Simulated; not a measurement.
# Ni8Si2Y2, a composed functional: a self-consistent calculation at fixed positions

Program: an electronic-structure code (development build), plane waves with its own PAW datasets. The cell is a known structure type with other elements put in, at an estimated volume. It was generated, and needn't be a real material.

## Input

Lengths are in Å, energies in eV and positions fractional. Keys for the starting density, mixing and convergence are left out.

```yaml
crystal:
  lattice:
    - [2.31202, 4.004533, 0.0]
    - [-2.31202, 4.004533, 0.0]
    - [0.0, 0.0, 7.136999]
  atoms:
    - { symbol: Ni, position: [0.3333, 0.3334, 0.0] }
    - { symbol: Ni, position: [0.6666, 0.6667, 0.0] }
    - { symbol: Si, position: [0.3333, 0.3334, 0.5] }
    - { symbol: Si, position: [0.6666, 0.6667, 0.5] }
    - { symbol: "Y", position: [0.0, 0.0, 0.0] }
    - { symbol: Ni, position: [0.5, 0.5, 0.29] }
    - { symbol: Ni, position: [0.5, 0.0, 0.29] }
    - { symbol: Ni, position: [0.0, 0.5, 0.29] }
    - { symbol: Ni, position: [0.0, 0.5, 0.71] }
    - { symbol: Ni, position: [0.5, 0.0, 0.71] }
    - { symbol: Ni, position: [0.5, 0.5, 0.71] }
    - { symbol: "Y", position: [0.0, 0.0, 0.5] }
kpoints:
  mp_grid: { grid: [5, 5, 3], shift: [0.0, 0.0, 0.0] }
magnetization:
  spin_polarized: false
scf:
  occupations: { method: fermi_dirac, width: 0.146 }
  lower_state_search: "off"
hamiltonian:
  pseudopotentials: { kind: paw }
  xc: { exchange: r2scan, correlation: pbesol }
basis:
  ecutwfc: 500
```

## Result

- Free energy: -55811.7331 eV per cell, -4650.9778 eV per atom (its zero depends on the PAW datasets)
- Energy extrapolated to zero smearing: -55811.5546 eV per cell
- Valence electrons: 174
- k-points at the start of the run: 18
- Spin: not polarised

Electrons near each atom are the smooth valence density's integral over a sphere (radii in Å: Ni 1.38, Si 1.40, Y 1.40). The spheres may overlap, only waves up to 11 Å⁻¹ are summed, and the values aren't ionic charges.

| Atom | Electrons |
|---|---|
| Ni 1 | 18.04 |
| Ni 2 | 18.04 |
| Si 3 | 6.45 |
| Si 4 | 6.45 |
| Y 5 | 9.18 |
| Ni 6 | 18.87 |
| Ni 7 | 18.87 |
| Ni 8 | 18.87 |
| Ni 9 | 18.87 |
| Ni 10 | 18.87 |
| Ni 11 | 18.87 |
| Y 12 | 9.55 |

Long-wave Fourier components of the smooth valence density, as its integral over the cell times exp(-iG·r), in electrons:

| h k l | d, Å | Re | Im |
|---|---|---|---|
| 0 0 1 | 7.137 | 2.14 | 0.00 |
| 0 1 0 | 4.005 | -33.9 | 0.01 |
| 1 0 0 | 4.005 | -33.9 | -0.01 |
| 1 1 0 | 4.005 | -33.9 | 0.00 |
| 0 0 2 | 3.568 | -31.6 | 0.00 |
| 0 1 1 | 3.492 | -5.73 | 0.00 |
| 0 1 -1 | 3.492 | -5.73 | 0.00 |
| 1 0 1 | 3.492 | -5.73 | 0.00 |
| 1 0 -1 | 3.492 | -5.73 | 0.00 |
| 1 1 1 | 3.492 | -5.73 | 0.00 |
| 1 1 -1 | 3.492 | -5.73 | 0.00 |
| 0 1 2 | 2.664 | 18.0 | 0.00 |
| 0 1 -2 | 2.664 | 18.0 | 0.00 |
| 1 0 2 | 2.664 | 18.0 | 0.00 |

This state isn't known to be the ground state.
